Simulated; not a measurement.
# Ga2Mn6C2, PBE +U: a self-consistent calculation at fixed positions

Program: an electronic-structure code (development build), plane waves with its own PAW datasets. The cell is strained, with displaced atoms. It was generated, and needn't be a real material.

## Input

Lengths are in Å, energies in eV and positions fractional. Keys for the starting density, mixing and convergence are left out.

```yaml
crystal:
  lattice:
    - [3.965402, -0.005877, -3.933148]
    - [-0.061749, 3.971964, -0.055872]
    - [3.868682, -0.117621, 3.836428]
  symmetry: { detect: false, time_reversal: true }
  atoms:
    - { symbol: Ga, position: [0.990869, 0.009644, 0.997456] }
    - { symbol: Ga, position: [0.4995, 0.992559, 0.503037] }
    - { symbol: Mn, position: [0.244504, 0.513117, 0.745049], spin: 4.5 }
    - { symbol: Mn, position: [0.749313, 0.505633, 0.256453], spin: 4.5 }
    - { symbol: Mn, position: [0.002348, 0.995381, 0.494066], spin: 4.5 }
    - { symbol: Mn, position: [0.501726, 0.006908, 0.010702], spin: 4.5 }
    - { symbol: Mn, position: [0.242744, 0.505042, 0.254684], spin: 4.5 }
    - { symbol: Mn, position: [0.749715, 0.486955, 0.759476], spin: 4.5 }
    - { symbol: C, position: [0.999545, 0.49514, 0.497907] }
    - { symbol: C, position: [0.497052, 0.486057, 0.000269] }
kpoints:
  mp_grid: { grid: [3, 5, 4], shift: [0.5, 0.0, 0.5] }
magnetization:
  spin_polarized: true
scf:
  occupations: { method: fermi_dirac, width: 0.0115 }
  lower_state_search: standard
hamiltonian:
  pseudopotentials: { kind: paw }
  xc: pbe
  hubbard:
    projectors: all-electron-ortho-atomic
    sites: [{ species: Mn, l: d, u_eff: 4.48 }]
basis:
  ecutwfc: 420
```

## Result

- Free energy: -31445.1365 eV per cell, -3144.5136 eV per atom (its zero depends on the PAW datasets)
- Energy extrapolated to zero smearing: -31445.1352 eV per cell
- Valence electrons: 124
- k-points at the start of the run: 30
- Spin: collinear
- Total spin moment of the cell: about 7.5 μB

Electrons near each atom are the smooth valence density's integral over a sphere (radii in Å: Ga 1.40, Mn 1.40, C 1.06). The spheres may overlap, only waves up to 11 Å⁻¹ are summed, and the values aren't ionic charges. The spin moments are the program's own, from other spheres that don't overlap.

| Atom | Electrons | Spin moment, μB |
|---|---|---|
| Ga 1 | 12.26 | -0.10 |
| Ga 2 | 12.25 | -0.11 |
| Mn 3 | 14.86 | 3.30 |
| Mn 4 | 14.90 | 3.28 |
| Mn 5 | 14.83 | 3.38 |
| Mn 6 | 14.83 | 3.28 |
| Mn 7 | 14.97 | -3.16 |
| Mn 8 | 14.91 | -3.21 |
| C 9 | 4.38 | -0.10 |
| C 10 | 4.30 | -0.09 |

Long-wave Fourier components of the smooth valence density, as its integral over the cell times exp(-iG·r), in electrons:

| h k l | d, Å | Re | Im |
|---|---|---|---|
| 1 0 0 | 5.585 | 0.96 | 0.54 |
| 0 0 1 | 5.444 | -0.56 | -1.05 |
| 0 1 0 | 3.969 | -9.16 | 0.12 |
| 1 0 1 | 3.915 | -9.16 | 2.00 |
| 1 0 -1 | 3.883 | -9.05 | 1.63 |
| 0 1 -1 | 3.274 | -0.27 | -1.40 |
| 1 -1 0 | 3.238 | -2.62 | 0.52 |
| 1 1 0 | 3.233 | 0.95 | 0.47 |
| 0 1 1 | 3.144 | 1.13 | -2.72 |
| 1 -1 1 | 2.833 | 2.22 | -1.56 |
| 1 1 -1 | 2.817 | 2.32 | -1.72 |
| 2 0 0 | 2.792 | 2.25 | -1.07 |
| 1 1 1 | 2.744 | 2.28 | 2.37 |
| 1 -1 -1 | 2.736 | 2.19 | 1.00 |

A later search on this cell and these settings reached a lower state, so the state above isn't the ground state.
